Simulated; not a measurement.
# Ti3Au, BLYP: a self-consistent calculation at fixed positions

Program: an electronic-structure code (development build), plane waves with its own PAW datasets. The cell matches entry 2310078 of the Crystallography Open Database, at 1.003 times its volume per atom.

## Input

Lengths are in Å, energies in eV and positions fractional. Keys for the starting density, mixing and convergence are left out.

```yaml
crystal:
  lattice:
    - [4.15167497, 0.0, 0.0]
    - [0.0, 4.15167497, 0.0]
    - [0.0, 0.0, 4.15167497]
  atoms:
    - { symbol: Ti, position: [0.0, 0.5, 0.5] }
    - { symbol: Ti, position: [0.5, 0.0, 0.5] }
    - { symbol: Ti, position: [0.5, 0.5, 0.0] }
    - { symbol: Au, position: [0.0, 0.0, 0.0] }
kpoints:
  mp_grid: { grid: [4, 4, 4], shift: [0.0, 0.0, 0.0] }
magnetization:
  spin_polarized: false
scf:
  occupations: { method: fermi_dirac, width: 0.053 }
  lower_state_search: "off"
hamiltonian:
  pseudopotentials: { kind: paw }
  xc: blyp
basis:
  ecutwfc: 420
```

## Result

- Free energy: -20694.6679 eV per cell, -5173.6670 eV per atom (its zero depends on the PAW datasets)
- Energy extrapolated to zero smearing: -20694.6241 eV per cell
- Valence electrons: 55
- k-points at the start of the run: 10
- Spin: not polarised

Electrons near each atom are the smooth valence density's integral over a sphere (radii in Å: Ti 1.40, Au 1.40). The spheres may overlap, only waves up to 11 Å⁻¹ are summed, and the values aren't ionic charges.

| Atom | Electrons |
|---|---|
| Ti 1 | 10.85 |
| Ti 2 | 10.85 |
| Ti 3 | 10.85 |
| Au 4 | 18.01 |

Long-wave Fourier components of the smooth valence density, as its integral over the cell times exp(-iG·r), in electrons:

| h k l | d, Å | Re | Im |
|---|---|---|---|
| 0 0 1 | 4.152 | 5.55 | 0.00 |
| 0 1 0 | 4.152 | 5.55 | 0.00 |
| 1 0 0 | 4.152 | 5.55 | 0.00 |
| 0 1 1 | 2.936 | 4.37 | 0.00 |
| 0 1 -1 | 2.936 | 4.37 | 0.00 |
| 1 0 1 | 2.936 | 4.37 | 0.00 |
| 1 0 -1 | 2.936 | 4.37 | 0.00 |
| 1 1 0 | 2.936 | 4.37 | 0.00 |
| 1 -1 0 | 2.936 | 4.37 | 0.00 |
| 1 1 1 | 2.397 | 26.9 | 0.00 |
| 1 1 -1 | 2.397 | 26.9 | 0.00 |
| 1 -1 1 | 2.397 | 26.9 | 0.00 |
| 1 -1 -1 | 2.397 | 26.9 | 0.00 |
| 0 0 2 | 2.076 | 22.6 | 0.00 |

This state isn't known to be the ground state.
